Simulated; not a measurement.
# V4O6, r2SCAN: a self-consistent calculation at fixed positions

Program: an electronic-structure code (development build), plane waves with its own PAW datasets. The cell is strained, with displaced atoms. It was generated, and needn't be a real material.

## Input

Lengths are in Å, energies in eV and positions fractional. Keys for the starting density, mixing and convergence are left out.

```yaml
crystal:
  lattice:
    - [5.66746756, 0.04811898, 0.0911773]
    - [3.38448315, 4.5580345, 0.03233145]
    - [3.42839761, 1.6898297, 4.17884971]
  atoms:
    - { symbol: V, position: [0.0952664, 0.10111418, 0.11519456], spin: -2.0 }
    - { symbol: V, position: [0.40423156, 0.41387617, 0.38945311], spin: -2.0 }
    - { symbol: V, position: [0.91255553, 0.89859846, 0.89274565], spin: -2.0 }
    - { symbol: V, position: [0.59811987, 0.614579, 0.59048757], spin: 2.0 }
    - { symbol: O, position: [0.7118723, 0.80732372, 0.24494462], spin: 0.0 }
    - { symbol: O, position: [0.27240916, 0.70098148, 0.78946534], spin: 0.0 }
    - { symbol: O, position: [0.81465201, 0.2439358, 0.68297052], spin: 0.0 }
    - { symbol: O, position: [0.31999277, 0.19892437, 0.74143772], spin: 0.0 }
    - { symbol: O, position: [0.74284226, 0.30455129, 0.22024629], spin: 0.0 }
    - { symbol: O, position: [0.20932181, 0.75162416, 0.30198499], spin: 0.0 }
kpoints:
  mp_grid: { grid: [4, 4, 4], shift: [0.5, 0.5, 0.0] }
magnetization:
  spin_polarized: true
scf:
  occupations: { method: gaussian, width: 0.2479 }
hamiltonian:
  pseudopotentials: { kind: paw }
  xc: r2scan
basis:
  ecutwfc: 500
```

## Result

- Free energy: -15058.5536 eV per cell, -1505.8554 eV per atom (its zero depends on the PAW datasets)
- Energy extrapolated to zero smearing: -15058.5063 eV per cell
- Valence electrons: 88
- k-points at the start of the run: 32
- Spin: collinear
- Total spin moment of the cell: about 0.0 μB

Electrons near each atom are the smooth valence density's integral over a sphere (radii in Å: V 1.40, O 0.95). The spheres may overlap, only waves up to 11 Å⁻¹ are summed, and the values aren't ionic charges. The spin moments are the program's own, from other spheres that don't overlap.

| Atom | Electrons | Spin moment, μB |
|---|---|---|
| V 1 | 16.70 | -0.78 |
| V 2 | 17.86 | -0.49 |
| V 3 | 17.11 | 0.68 |
| V 4 | 17.52 | 0.55 |
| O 5 | 6.58 | -0.06 |
| O 6 | 6.71 | -0.06 |
| O 7 | 6.29 | -0.07 |
| O 8 | 6.30 | 0.07 |
| O 9 | 6.67 | 0.06 |
| O 10 | 6.57 | 0.06 |

Long-wave Fourier components of the smooth valence density, as the integral over the cell of the density times exp(-iG·r), in electrons:

| h k l | d, Å | Re | Im |
|---|---|---|---|
| 1 1 1 | 4.875 | -1.51 | 0.14 |
| 0 1 0 | 4.210 | 0.41 | 1.40 |
| 1 0 0 | 4.142 | -0.65 | -0.14 |
| 0 0 1 | 4.131 | -2.46 | -1.59 |
| 1 0 1 | 3.781 | 20.9 | -0.95 |
| 0 1 1 | 3.712 | 19.0 | 1.01 |
| 1 1 0 | 3.705 | 22.2 | -0.80 |
| 1 2 1 | 2.805 | -33.2 | 3.86 |
| 2 1 1 | 2.793 | -32.7 | 2.39 |
| 1 1 2 | 2.790 | -33.7 | 1.14 |
| 1 -1 0 | 2.527 | 21.0 | 1.23 |
| 0 1 -1 | 2.520 | 21.2 | -1.06 |
| 1 0 -1 | 2.471 | 19.8 | -0.57 |
| 2 1 2 | 2.442 | 0.75 | 1.60 |

This state isn't known to be the ground state.
